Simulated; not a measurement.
# F12Ag2Co2, r2SCAN: a self-consistent calculation at fixed positions

Program: an electronic-structure code (development build), plane waves with its own PAW datasets. The cell is a known structure type with other elements put in, at an estimated volume. It was generated, and needn't be a real material.

## Input

Lengths are in Å, energies in eV and positions fractional. Keys for the starting density, mixing and convergence are left out.

```yaml
crystal:
  lattice:
    - [2.3825455, 4.3106212, 0.0]
    - [-4.96240172, 0.0, 0.0]
    - [-2.23882063, -1.2617223, 9.51470221]
  atoms:
    - { symbol: F, position: [0.3599, 0.9432, 0.1337] }
    - { symbol: F, position: [0.6401, 0.0568, 0.8663] }
    - { symbol: F, position: [0.0299, 0.4812, 0.364] }
    - { symbol: F, position: [0.9701, 0.5188, 0.636] }
    - { symbol: Ag, position: [0.5, 0.5, 0.5] }
    - { symbol: F, position: [0.7533, 0.8751, 0.3644] }
    - { symbol: F, position: [0.2467, 0.1249, 0.6356] }
    - { symbol: Ag, position: [0.0, 0.0, 0.0] }
    - { symbol: F, position: [0.427, 0.178, 0.3679] }
    - { symbol: F, position: [0.573, 0.822, 0.6321] }
    - { symbol: F, position: [0.9785, 0.2632, 0.1323] }
    - { symbol: F, position: [0.0215, 0.7368, 0.8677] }
    - { symbol: F, position: [0.6546, 0.5465, 0.1375] }
    - { symbol: F, position: [0.3454, 0.4535, 0.8625] }
    - { symbol: Co, position: [0.70029, 0.21634, 0.25005] }
    - { symbol: Co, position: [0.29971, 0.78366, 0.74995] }
kpoints:
  mp_grid: { grid: [4, 4, 2], shift: [0.0, 0.0, 0.0] }
magnetization:
  spin_polarized: false
scf:
  occupations: { method: gaussian, width: 0.0103 }
  lower_state_search: "off"
hamiltonian:
  pseudopotentials: { kind: paw }
  xc: r2scan
basis:
  ecutwfc: 500
```

## Result

- Free energy: -35178.6699 eV per cell, -2198.6669 eV per atom (its zero depends on the PAW datasets)
- Energy extrapolated to zero smearing: -35178.6699 eV per cell
- Valence electrons: 156
- k-points at the start of the run: 20
- Spin: not polarised

Electrons near each atom are the smooth valence density's integral over a sphere (radii in Å: F 0.96, Ag 1.40, Co 1.39). The spheres may overlap, only waves up to 11 Å⁻¹ are summed, and the values aren't ionic charges.

| Atom | Electrons |
|---|---|
| F 1 | 6.67 |
| F 2 | 6.67 |
| F 3 | 6.67 |
| F 4 | 6.67 |
| Ag 5 | 17.88 |
| F 6 | 6.67 |
| F 7 | 6.67 |
| Ag 8 | 17.90 |
| F 9 | 6.66 |
| F 10 | 6.66 |
| F 11 | 6.67 |
| F 12 | 6.67 |
| F 13 | 6.67 |
| F 14 | 6.67 |
| Co 15 | 17.59 |
| Co 16 | 17.59 |

Long-wave Fourier components of the smooth valence density, as its integral over the cell times exp(-iG·r), in electrons:

| h k l | d, Å | Re | Im |
|---|---|---|---|
| 0 0 2 | 4.757 | -6.92 | 0.00 |
| 0 1 0 | 4.300 | 6.24 | 0.00 |
| 1 0 0 | 4.273 | -9.80 | 0.00 |
| 1 -1 -1 | 4.192 | 3.53 | 0.00 |
| 0 1 1 | 4.143 | -5.46 | 0.00 |
| 1 -1 0 | 4.111 | -4.60 | 0.00 |
| 1 0 -1 | 4.105 | -4.56 | 0.00 |
| 0 1 -1 | 3.727 | 58.1 | 0.00 |
| 1 0 1 | 3.720 | 56.6 | 0.00 |
| 1 -1 -2 | 3.611 | 56.0 | 0.00 |
| 1 -1 1 | 3.460 | -4.75 | 0.00 |
| 0 1 2 | 3.439 | -5.22 | 0.00 |
| 1 0 -2 | 3.410 | 10.0 | 0.00 |
| 0 0 3 | 3.172 | 0.05 | 0.00 |

This state isn't known to be the ground state.
